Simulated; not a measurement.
# Ni4Ge4Ca4, a composed functional: a self-consistent calculation at fixed positions

Program: an electronic-structure code (development build), plane waves with its own PAW datasets. The cell is a known structure type with other elements put in, then strained and with its atoms displaced. It was generated, and needn't be a real material.

## Input

Lengths are in Å, energies in eV and positions fractional. Keys for the starting density, mixing and convergence are left out.

```yaml
crystal:
  lattice:
    - [7.054663, 0.037374, -0.005202]
    - [0.022985, 4.404588, 0.012441]
    - [-0.005397, 0.020988, 7.383119]
  atoms:
    - { symbol: Ni, position: [0.19956, 0.198019, 0.119248] }
    - { symbol: Ni, position: [0.32257, 0.778676, 0.584676] }
    - { symbol: Ni, position: [0.697503, 0.270586, 0.41027] }
    - { symbol: Ni, position: [0.82159, 0.732387, 0.961653] }
    - { symbol: Ge, position: [0.36328, 0.194877, 0.390947] }
    - { symbol: Ge, position: [0.131733, 0.714052, 0.912587] }
    - { symbol: Ge, position: [0.824308, 0.328113, 0.11851] }
    - { symbol: Ge, position: [0.66951, 0.706261, 0.592304] }
    - { symbol: Ca, position: [0.007928, 0.233997, 0.734922] }
    - { symbol: Ca, position: [0.508991, 0.805654, 0.175868] }
    - { symbol: Ca, position: [0.526086, 0.282636, 0.790173] }
    - { symbol: Ca, position: [0.042012, 0.807463, 0.321214] }
kpoints:
  mp_grid: { grid: [3, 4, 3], shift: [0.0, 0.0, 0.5] }
magnetization:
  spin_polarized: false
scf:
  occupations: { method: cold, width: 0.0747 }
  lower_state_search: "off"
hamiltonian:
  pseudopotentials: { kind: paw }
  xc:
    exchange: { pbe: { weight: 1.0, kappa: 0.711, mu: 0.279 } }
    correlation: lyp
basis:
  ecutwfc: 420
```

## Result

- Free energy: -48054.9420 eV per cell, -4004.5785 eV per atom (its zero depends on the PAW datasets)
- Energy extrapolated to zero smearing: -48054.9438 eV per cell
- Valence electrons: 168
- k-points at the start of the run: 19
- Spin: not polarised

Electrons near each atom are the smooth valence density's integral over a sphere (radii in Å: Ni 1.38, Ge 1.40, Ca 1.40). The spheres may overlap, only waves up to 11 Å⁻¹ are summed, and the values aren't ionic charges.

| Atom | Electrons |
|---|---|
| Ni 1 | 17.66 |
| Ni 2 | 17.60 |
| Ni 3 | 17.73 |
| Ni 4 | 17.95 |
| Ge 5 | 13.22 |
| Ge 6 | 13.15 |
| Ge 7 | 13.28 |
| Ge 8 | 13.03 |
| Ca 9 | 8.61 |
| Ca 10 | 8.67 |
| Ca 11 | 8.61 |
| Ca 12 | 8.63 |

Long-wave Fourier components of the smooth valence density, as its integral over the cell times exp(-iG·r), in electrons:

| h k l | d, Å | Re | Im |
|---|---|---|---|
| 0 0 1 | 7.383 | 1.16 | -9.71 |
| 1 0 0 | 7.054 | -0.62 | 2.72 |
| 1 0 -1 | 5.104 | 34.1 | 2.22 |
| 1 0 1 | 5.097 | 33.5 | 2.76 |
| 0 1 0 | 4.404 | 1.19 | 1.28 |
| 0 1 1 | 3.792 | -34.4 | -3.73 |
| 0 1 -1 | 3.773 | 23.5 | 12.2 |
| 1 1 0 | 3.754 | -0.86 | -14.9 |
| 1 -1 0 | 3.718 | -4.56 | -23.7 |
| 0 0 2 | 3.692 | 19.7 | -6.19 |
| 2 0 0 | 3.527 | -31.8 | -1.78 |
| 1 1 1 | 3.352 | -27.6 | 10.3 |
| 1 1 -1 | 3.341 | -17.6 | -0.59 |
| 1 -1 -1 | 3.329 | 25.0 | -1.67 |

This state isn't known to be the ground state.
